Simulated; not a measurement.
# GeMg2, PBE: a self-consistent calculation at fixed positions

Program: an electronic-structure code (development build), plane waves with its own PAW datasets. The cell matches entry 9009014 of the Crystallography Open Database, at 0.995 times its volume per atom.

## Input

Lengths are in Å, energies in eV and positions fractional. Keys for the starting density, mixing and convergence are left out.

```yaml
crystal:
  lattice:
    - [0.0, 3.183578, 3.183578]
    - [3.183578, 0.0, 3.183578]
    - [3.183578, 3.183578, 0.0]
  atoms:
    - { symbol: Ge, position: [0.0, 0.0, 0.0] }
    - { symbol: Mg, position: [0.25, 0.25, 0.25] }
    - { symbol: Mg, position: [0.75, 0.75, 0.75] }
kpoints:
  mp_grid: { grid: [5, 5, 5], shift: [0.0, 0.0, 0.0] }
magnetization:
  spin_polarized: false
scf:
  occupations: { method: fermi_dirac }
  lower_state_search: "off"
hamiltonian:
  pseudopotentials: { kind: paw }
  xc: pbe
basis:
  ecutwfc: 420
```

## Result

- Free energy: -8143.3470 eV per cell, -2714.4490 eV per atom (its zero depends on the PAW datasets)
- Energy extrapolated to zero smearing: -8143.3428 eV per cell
- Valence electrons: 34
- k-points at the start of the run: 10
- Spin: not polarised

Electrons near each atom are the smooth valence density's integral over a sphere (radii in Å: Ge 1.40, Mg 1.40). The spheres may overlap, only waves up to 11 Å⁻¹ are summed, and the values aren't ionic charges.

| Atom | Electrons |
|---|---|
| Ge 1 | 13.13 |
| Mg 2 | 8.96 |
| Mg 3 | 8.96 |

Long-wave Fourier components of the smooth valence density, as its integral over the cell times exp(-iG·r), in electrons:

| h k l | d, Å | Re | Im |
|---|---|---|---|
| 0 0 1 | 3.676 | 10.9 | 0.00 |
| 0 1 0 | 3.676 | 10.9 | 0.00 |
| 1 0 0 | 3.676 | 10.9 | 0.00 |
| 1 1 1 | 3.676 | 10.9 | 0.00 |
| 0 1 1 | 3.184 | -4.42 | 0.00 |
| 1 0 1 | 3.184 | -4.42 | 0.00 |
| 1 1 0 | 3.184 | -4.42 | 0.00 |
| 0 1 -1 | 2.251 | 20.2 | 0.00 |
| 1 0 -1 | 2.251 | 20.2 | 0.00 |
| 1 1 2 | 2.251 | 20.2 | 0.00 |
| 1 2 1 | 2.251 | 20.2 | 0.00 |
| 1 -1 0 | 2.251 | 20.2 | 0.00 |
| 2 1 1 | 2.251 | 20.2 | 0.00 |
| 0 1 2 | 1.920 | 6.92 | 0.00 |

This state isn't known to be the ground state.
